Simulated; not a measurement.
# Cu4O, r2SCAN: a self-consistent calculation at fixed positions

Program: an electronic-structure code (development build), plane waves with its own PAW datasets. The system is an isolated atom, molecule or cluster in a periodic box.

## Input

Lengths are in Å, energies in eV and positions fractional. Keys for the starting density, mixing and convergence are left out.

```yaml
crystal:
  lattice:
    - [10.091369, 0.0, 0.0]
    - [0.0, 10.091369, 0.0]
    - [0.0, 0.0, 10.091369]
  atoms:
    - { symbol: Cu, position: [0.366503872, 0.555014701, 0.622415145], spin: 1 }
    - { symbol: Cu, position: [0.592613652, 0.38930777, 0.622415145], spin: 1 }
    - { symbol: Cu, position: [0.407386348, 0.38930777, 0.377584855], spin: 1 }
    - { symbol: O, position: [0.5, 0.5, 0.5] }
    - { symbol: Cu, position: [0.633496128, 0.555014701, 0.377584855], spin: 1 }
kpoints:
  mp_grid: { grid: [1, 1, 1], shift: [0.0, 0.0, 0.0] }
magnetization:
  spin_polarized: true
scf:
  occupations: { method: fermi_dirac }
hamiltonian:
  pseudopotentials: { kind: paw }
  xc: r2scan
basis:
  ecutwfc: 500
```

## Result

- Free energy: -27082.4465 eV per cell, -5416.4893 eV per atom (its zero depends on the PAW datasets)
- Energy extrapolated to zero smearing: -27082.4431 eV per cell
- Valence electrons: 82
- k-points at the start of the run: 1
- Spin: collinear, with every site's spin moment under 0.01 μB

Electrons near each atom are the smooth valence density's integral over a sphere (radii in Å: Cu 1.40, O 0.95). The spheres may overlap, only waves up to 11 Å⁻¹ are summed, and the values aren't ionic charges.

| Atom | Electrons |
|---|---|
| Cu 1 | 18.25 |
| Cu 2 | 18.26 |
| Cu 3 | 18.26 |
| O 4 | 5.64 |
| Cu 5 | 18.25 |

Long-wave Fourier components of the smooth valence density, as its integral over the cell times exp(-iG·r), in electrons:

| h k l | d, Å | Re | Im |
|---|---|---|---|
| 0 0 1 | 10.091 | -59.0 | 0.00 |
| 0 1 0 | 10.091 | -69.0 | -11.1 |
| 1 0 0 | 10.091 | -61.5 | 0.00 |
| 0 1 1 | 7.136 | 49.9 | 7.79 |
| 0 1 -1 | 7.136 | 49.9 | 7.79 |
| 1 0 1 | 7.136 | 49.5 | 0.00 |
| 1 0 -1 | 7.136 | 39.7 | 0.00 |
| 1 1 0 | 7.136 | 51.5 | 11.0 |
| 1 -1 0 | 7.136 | 51.5 | -11.0 |
| 1 1 1 | 5.826 | -44.3 | 6.72 |
| 1 1 -1 | 5.826 | -30.8 | -22.2 |
| 1 -1 1 | 5.826 | -44.3 | -6.72 |
| 1 -1 -1 | 5.826 | -30.8 | 22.2 |
| 0 0 2 | 5.046 | 7.88 | 0.00 |

This state isn't known to be the ground state.
